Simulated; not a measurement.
# Cl8Cs2Au2, r2SCAN: a self-consistent calculation at fixed positions

Program: an electronic-structure code (development build), plane waves with its own PAW datasets. The cell is a known structure type with other elements put in, at an estimated volume. It was generated, and needn't be a real material.

## Input

Lengths are in Å, energies in eV and positions fractional. Keys for the starting density, mixing and convergence are left out.

```yaml
crystal:
  lattice:
    - [0.0, 5.974685, 0.0]
    - [1.362242, -2.987343, 6.184569]
    - [9.880198, 0.0, 0.0]
  atoms:
    - { symbol: Cl, position: [0.313, 0.0374, 0.1446] }
    - { symbol: Cl, position: [0.7756, 0.9626, 0.3554] }
    - { symbol: Cl, position: [0.687, 0.9626, 0.8554] }
    - { symbol: Cl, position: [0.2244, 0.0374, 0.6446] }
    - { symbol: Cs, position: [0.7263, 0.5, 0.75] }
    - { symbol: Cs, position: [0.2737, 0.5, 0.25] }
    - { symbol: Cl, position: [0.1645, 0.371, 0.9306] }
    - { symbol: Cl, position: [0.2935, 0.629, 0.5694] }
    - { symbol: Cl, position: [0.8355, 0.629, 0.0694] }
    - { symbol: Cl, position: [0.7065, 0.371, 0.4306] }
    - { symbol: Au, position: [0.0, 0.0, 0.0] }
    - { symbol: Au, position: [0.5, 0.0, 0.5] }
kpoints:
  mp_grid: { grid: [4, 3, 2], shift: [0.0, 0.5, 0.5] }
magnetization:
  spin_polarized: false
scf:
  occupations: { method: fermi_dirac }
  lower_state_search: "off"
hamiltonian:
  pseudopotentials: { kind: paw }
  xc: r2scan
basis:
  ecutwfc: 500
```

## Result

- Free energy: -46380.8978 eV per cell, -3865.0748 eV per atom (its zero depends on the PAW datasets)
- Energy extrapolated to zero smearing: -46380.8978 eV per cell
- Valence electrons: 112
- k-points at the start of the run: 12
- Spin: not polarised

Electrons near each atom are the smooth valence density's integral over a sphere (radii in Å: Cl 1.28, Cs 1.40, Au 1.40). The spheres may overlap, only waves up to 11 Å⁻¹ are summed, and the values aren't ionic charges.

| Atom | Electrons |
|---|---|
| Cl 1 | 6.22 |
| Cl 2 | 6.22 |
| Cl 3 | 6.22 |
| Cl 4 | 6.22 |
| Cs 5 | 6.69 |
| Cs 6 | 6.69 |
| Cl 7 | 6.24 |
| Cl 8 | 6.24 |
| Cl 9 | 6.24 |
| Cl 10 | 6.24 |
| Au 11 | 17.97 |
| Au 12 | 17.97 |

Long-wave Fourier components of the smooth valence density, as its integral over the cell times exp(-iG·r), in electrons:

| h k l | d, Å | Re | Im |
|---|---|---|---|
| 0 1 0 | 6.185 | 26.6 | 0.00 |
| 1 0 0 | 5.380 | -1.65 | 0.00 |
| 1 -1 0 | 5.380 | 1.65 | 0.00 |
| 1 0 1 | 4.898 | 32.5 | 0.00 |
| 1 -1 -1 | 4.898 | 32.5 | 0.00 |
| 0 0 2 | 4.824 | 28.1 | 0.00 |
| 1 0 -1 | 4.522 | 35.7 | 0.00 |
| 1 -1 1 | 4.522 | 35.7 | 0.00 |
| 0 1 2 | 4.276 | 32.2 | 0.00 |
| 1 -1 -2 | 3.772 | 14.3 | 0.00 |
| 1 0 2 | 3.772 | -14.3 | 0.00 |
| 0 1 -2 | 3.460 | 16.7 | 0.00 |
| 1 0 -2 | 3.436 | 18.8 | 0.00 |
| 1 -1 2 | 3.436 | -18.8 | 0.00 |

This state isn't known to be the ground state.
